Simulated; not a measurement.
# Ge2Cd2Ba, a composed functional: a self-consistent calculation at fixed positions

Program: an electronic-structure code (development build), plane waves with its own PAW datasets. The cell matches entry 1563694 of the Crystallography Open Database, at 0.988 times its volume per atom.

## Input

Lengths are in Å, energies in eV and positions fractional. Keys for the starting density, mixing and convergence are left out.

```yaml
crystal:
  lattice:
    - [-2.32992052, 2.32992052, 5.69779623]
    - [2.32992052, -2.32992052, 5.69779623]
    - [2.32992052, 2.32992052, -5.69779623]
  atoms:
    - { symbol: Ge, position: [0.38734, 0.38734, 0.0] }
    - { symbol: Ge, position: [0.61266, 0.61266, 0.0] }
    - { symbol: Cd, position: [0.75, 0.25, 0.5] }
    - { symbol: Cd, position: [0.25, 0.75, 0.5] }
    - { symbol: Ba, position: [0.0, 0.0, 0.0] }
kpoints:
  mp_grid: { grid: [4, 4, 6], shift: [0.0, 0.0, 0.5] }
magnetization:
  spin_polarized: false
scf:
  occupations: { method: fermi_dirac }
hamiltonian:
  pseudopotentials: { kind: paw }
  xc:
    exchange: { pbe: { weight: 1.0, kappa: 1.269, mu: 0.2629 } }
    correlation: { pbe: 1.0 }
basis:
  ecutwfc: 420
```

## Result

- Free energy: -31238.8165 eV per cell, -6247.7633 eV per atom (its zero depends on the PAW datasets)
- Energy extrapolated to zero smearing: -31238.7893 eV per cell
- Valence electrons: 78
- k-points at the start of the run: 30
- Spin: not polarised

Electrons near each atom are the smooth valence density's integral over a sphere (radii in Å: Ge 1.40, Cd 1.40, Ba 1.40). The spheres may overlap, only waves up to 11 Å⁻¹ are summed, and the values aren't ionic charges.

| Atom | Electrons |
|---|---|
| Ge 1 | 12.94 |
| Ge 2 | 12.94 |
| Cd 3 | 18.79 |
| Cd 4 | 18.79 |
| Ba 5 | 7.36 |

Long-wave Fourier components of the smooth valence density, as its integral over the cell times exp(-iG·r), in electrons:

| h k l | d, Å | Re | Im |
|---|---|---|---|
| 1 1 -1 | 5.698 | -24.4 | 0.00 |
| 0 1 0 | 4.313 | -11.8 | 0.00 |
| 0 1 -1 | 4.313 | -11.8 | 0.00 |
| 1 0 0 | 4.313 | -11.8 | 0.00 |
| 1 0 -1 | 4.313 | -11.8 | 0.00 |
| 0 0 1 | 3.295 | -4.28 | 0.00 |
| 1 -1 0 | 3.295 | -4.27 | 0.00 |
| 1 2 -2 | 2.944 | 13.4 | 0.00 |
| 1 2 -1 | 2.944 | 13.4 | 0.00 |
| 2 1 -2 | 2.944 | 13.4 | 0.00 |
| 2 1 -1 | 2.944 | 13.4 | 0.00 |
| 0 2 -1 | 2.852 | 32.0 | 0.00 |
| 1 1 0 | 2.852 | 32.0 | 0.00 |
| 1 1 -2 | 2.852 | 32.0 | 0.00 |

This state isn't known to be the ground state.
